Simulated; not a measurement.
# Ni2Bi2As2N10, a composed functional: a self-consistent calculation at fixed positions

Program: an electronic-structure code (development build), plane waves with its own PAW datasets. The cell is a known structure type with other elements put in, at an estimated volume. It was generated, and needn't be a real material.

## Input

Lengths are in Å, energies in eV and positions fractional. Keys for the starting density, mixing and convergence are left out.

```yaml
crystal:
  lattice:
    - [6.798166, 0.0, 0.0]
    - [-2.496354, 6.450019, 0.0]
    - [-0.499712, -1.914539, 4.918029]
  atoms:
    - { symbol: Ni, position: [0.3634, 0.7345, 0.8307] }
    - { symbol: Ni, position: [0.6366, 0.2655, 0.1693] }
    - { symbol: Bi, position: [0.23608, 0.96812, 0.40945] }
    - { symbol: Bi, position: [0.76392, 0.03188, 0.59055] }
    - { symbol: As, position: [0.1864, 0.3875, 0.1578] }
    - { symbol: As, position: [0.8136, 0.6125, 0.8422] }
    - { symbol: "N", position: [0.501, 0.05, 0.77] }
    - { symbol: "N", position: [0.499, 0.95, 0.23] }
    - { symbol: "N", position: [0.228, 0.628, 0.416] }
    - { symbol: "N", position: [0.772, 0.372, 0.584] }
    - { symbol: "N", position: [0.235, 0.423, 0.864] }
    - { symbol: "N", position: [0.765, 0.577, 0.136] }
    - { symbol: "N", position: [0.917, 0.202, 0.084] }
    - { symbol: "N", position: [0.083, 0.798, 0.916] }
    - { symbol: "N", position: [0.347, 0.275, 0.268] }
    - { symbol: "N", position: [0.653, 0.725, 0.732] }
kpoints:
  mp_grid: { grid: [3, 3, 4], shift: [0.0, 0.0, 0.0] }
magnetization:
  spin_polarized: false
scf:
  occupations: { method: tetrahedron }
  lower_state_search: "off"
hamiltonian:
  pseudopotentials: { kind: paw }
  xc: { exchange: r2scan, correlation: pbesol }
basis:
  ecutwfc: 500
```

## Result

- Free energy: -50129.6751 eV per cell, -3133.1047 eV per atom (its zero depends on the PAW datasets)
- Valence electrons: 146
- k-points at the start of the run: 19
- Spin: not polarised

Electrons near each atom are the smooth valence density's integral over a sphere (radii in Å: Ni 1.38, Bi 1.40, As 1.40, N 1.02). The spheres may overlap, only waves up to 11 Å⁻¹ are summed, and the values aren't ionic charges.

| Atom | Electrons |
|---|---|
| Ni 1 | 17.61 |
| Ni 2 | 17.61 |
| Bi 3 | 12.77 |
| Bi 4 | 12.77 |
| As 5 | 16.49 |
| As 6 | 16.49 |
| N 7 | 4.76 |
| N 8 | 4.76 |
| N 9 | 4.91 |
| N 10 | 4.91 |
| N 11 | 4.83 |
| N 12 | 4.83 |
| N 13 | 4.83 |
| N 14 | 4.83 |
| N 15 | 4.90 |
| N 16 | 4.90 |

Long-wave Fourier components of the smooth valence density, as its integral over the cell times exp(-iG·r), in electrons:

| h k l | d, Å | Re | Im |
|---|---|---|---|
| 1 0 0 | 6.171 | -13.5 | 0.00 |
| 0 1 0 | 6.011 | -3.61 | 0.00 |
| 1 -1 0 | 5.607 | -23.6 | 0.00 |
| 0 0 1 | 4.918 | 15.8 | 0.00 |
| 0 1 -1 | 4.742 | 15.8 | 0.00 |
| 1 0 -1 | 4.364 | 10.9 | 0.00 |
| 1 -1 1 | 3.962 | -11.7 | 0.00 |
| 1 1 0 | 3.626 | 2.80 | 0.00 |
| 1 1 -1 | 3.586 | -17.5 | 0.00 |
| 1 -1 -1 | 3.479 | 10.7 | 0.00 |
| 1 0 1 | 3.478 | -10.7 | 0.00 |
| 2 -1 0 | 3.363 | 37.8 | 0.00 |
| 1 -2 0 | 3.284 | -10.3 | 0.00 |
| 0 1 1 | 3.269 | -57.7 | 0.00 |

This state isn't known to be the ground state.
